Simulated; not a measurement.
# V2Ge2Sm2, PBE: a self-consistent calculation at fixed positions

Program: an electronic-structure code (development build), plane waves with its own PAW datasets. The cell is a known structure type with other elements put in, at an estimated volume. It was generated, and needn't be a real material.

## Input

Lengths are in Å, energies in eV and positions fractional. Keys for the starting density, mixing and convergence are left out.

```yaml
crystal:
  lattice:
    - [0.0, 4.02319881, 0.0]
    - [4.02319881, 0.0, 0.0]
    - [2.01159941, 2.01159941, -7.64496503]
  atoms:
    - { symbol: V, position: [0.5, 0.0, 0.0] }
    - { symbol: V, position: [0.0, 0.5, 0.0] }
    - { symbol: Ge, position: [0.134, 0.134, 0.732] }
    - { symbol: Ge, position: [0.866, 0.866, 0.268] }
    - { symbol: Sm, position: [0.323, 0.323, 0.354] }
    - { symbol: Sm, position: [0.677, 0.677, 0.646] }
kpoints:
  mp_grid: { grid: [5, 5, 3], shift: [0.5, 0.5, 0.5] }
magnetization:
  spin_polarized: true
scf:
  occupations: { method: fermi_dirac }
hamiltonian:
  pseudopotentials: { kind: paw }
  xc: pbe
basis:
  ecutwfc: 420
```

## Result

- Free energy: -30905.2893 eV per cell, -5150.8816 eV per atom (its zero depends on the PAW datasets)
- Energy extrapolated to zero smearing: -30904.9970 eV per cell
- Valence electrons: 86
- k-points at the start of the run: 38 (the crystal's symmetry wasn't imposed)
- Spin: collinear
- Total spin moment of the cell: about 11.4 μB

Electrons near each atom are the smooth valence density's integral over a sphere (radii in Å: V 1.40, Ge 1.40, Sm 1.40). The spheres may overlap, only waves up to 11 Å⁻¹ are summed, and the values aren't ionic charges. The spin moments are the program's own, from other spheres that don't overlap.

| Atom | Electrons | Spin moment, μB |
|---|---|---|
| V 1 | 11.92 | -1.68 |
| V 2 | 11.92 | 1.48 |
| Ge 3 | 13.11 | -0.03 |
| Ge 4 | 13.11 | -0.03 |
| Sm 5 | 13.85 | 5.47 |
| Sm 6 | 13.85 | 5.47 |

Long-wave Fourier components of the smooth valence density, as its integral over the cell times exp(-iG·r), in electrons:

| h k l | d, Å | Re | Im |
|---|---|---|---|
| 0 0 1 | 7.645 | 3.70 | 0.00 |
| 0 1 1 | 3.891 | 5.15 | 0.00 |
| 1 0 1 | 3.891 | 5.15 | 0.00 |
| 0 1 0 | 3.891 | 5.15 | 0.00 |
| 1 0 0 | 3.891 | 5.15 | 0.00 |
| 0 0 2 | 3.822 | -7.70 | 0.00 |
| 0 1 2 | 3.158 | 1.54 | 0.00 |
| 1 0 2 | 3.158 | 1.52 | 0.00 |
| 0 1 -1 | 3.158 | 1.54 | 0.00 |
| 1 0 -1 | 3.158 | 1.52 | 0.00 |
| 1 1 1 | 2.845 | 19.4 | 0.00 |
| 1 -1 0 | 2.845 | 19.4 | 0.00 |
| 1 1 2 | 2.666 | -26.6 | 0.00 |
| 1 -1 1 | 2.666 | -26.6 | 0.00 |

This state isn't known to be the ground state. An open f shell has many self-consistent states, and a run often ends in a higher one.
